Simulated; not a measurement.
# Pb2Bi2Br2O4, a composed functional: a self-consistent calculation at fixed positions

Program: an electronic-structure code (development build), plane waves with its own PAW datasets. The cell is a known structure type with other elements put in, at an estimated volume. It was generated, and needn't be a real material.

## Input

Lengths are in Å, energies in eV and positions fractional. Keys for the starting density, mixing and convergence are left out.

```yaml
crystal:
  lattice:
    - [-5.632121, 0.0, 0.0]
    - [0.0, -5.580074, 0.0]
    - [2.816061, 0.0, 6.218154]
  atoms:
    - { symbol: Pb, position: [0.385, 0.75, 0.77] }
    - { symbol: Pb, position: [0.615, 0.25, 0.23] }
    - { symbol: Bi, position: [0.09, 0.75, 0.18] }
    - { symbol: Bi, position: [0.91, 0.25, 0.82] }
    - { symbol: Br, position: [0.75, 0.75, 0.5] }
    - { symbol: Br, position: [0.25, 0.25, 0.5] }
    - { symbol: O, position: [0.75, 0.0, 0.0] }
    - { symbol: O, position: [0.25, 0.5, 0.0] }
    - { symbol: O, position: [0.25, 0.0, 0.0] }
    - { symbol: O, position: [0.75, 0.5, 0.0] }
kpoints:
  mp_grid: { grid: [3, 2, 2], shift: [0, 0, 0] }
magnetization:
  spin_polarized: false
scf:
  occupations: { method: fermi_dirac }
hamiltonian:
  pseudopotentials: { kind: paw }
  xc:
    exchange: hjs_pbesol
    correlation: pbesol
    exx: { coeff: 0.303, omega: 0.213 }
basis:
  ecutwfc: 420
```

## Result

The hybrid ran on the mesh above. Its free energy and density were then corrected to a 4×3×3 mesh, by adding the change that a PBEsol run showed between the two meshes.

- Free energy: -55964.3859 eV per cell, -5596.4386 eV per atom (its zero depends on the PAW datasets)
- Valence electrons: 96
- k-points at the start of the run: 8
- Spin: not polarised

Electrons near each atom are the smooth valence density's integral over a sphere (radii in Å: Pb 1.40, Bi 1.40, Br 1.40, O 0.95). The spheres may overlap, only waves up to 11 Å⁻¹ are summed, and the values aren't ionic charges.

| Atom | Electrons |
|---|---|
| Pb 1 | 11.84 |
| Pb 2 | 11.84 |
| Bi 3 | 12.64 |
| Bi 4 | 12.64 |
| Br 5 | 6.11 |
| Br 6 | 6.11 |
| O 7 | 5.65 |
| O 8 | 5.65 |
| O 9 | 5.65 |
| O 10 | 5.65 |

Long-wave Fourier components of the smooth valence density, as the integral over the cell of the density times exp(-iG·r), in electrons:

| h k l | d, Å | Re | Im |
|---|---|---|---|
| 0 0 1 | 6.218 | 24.7 | 0.00 |
| 1 0 0 | 5.130 | 3.11 | 0.00 |
| 1 0 -1 | 5.130 | 3.11 | 0.00 |
| 0 1 1 | 4.153 | -0.72 | 0.00 |
| 0 1 -1 | 4.153 | 0.72 | 0.00 |
| 1 1 0 | 3.777 | 14.3 | 0.00 |
| 1 -1 0 | 3.777 | -14.3 | 0.00 |
| 1 1 -1 | 3.777 | -14.3 | 0.00 |
| 1 -1 -1 | 3.777 | 14.3 | 0.00 |
| 1 0 1 | 3.339 | 7.08 | 0.00 |
| 1 0 -2 | 3.339 | 7.08 | 0.00 |
| 0 0 2 | 3.109 | -0.75 | 0.00 |
| 1 1 1 | 2.865 | 31.7 | 0.00 |
| 1 1 -2 | 2.865 | -31.7 | 0.00 |

This state isn't known to be the ground state.
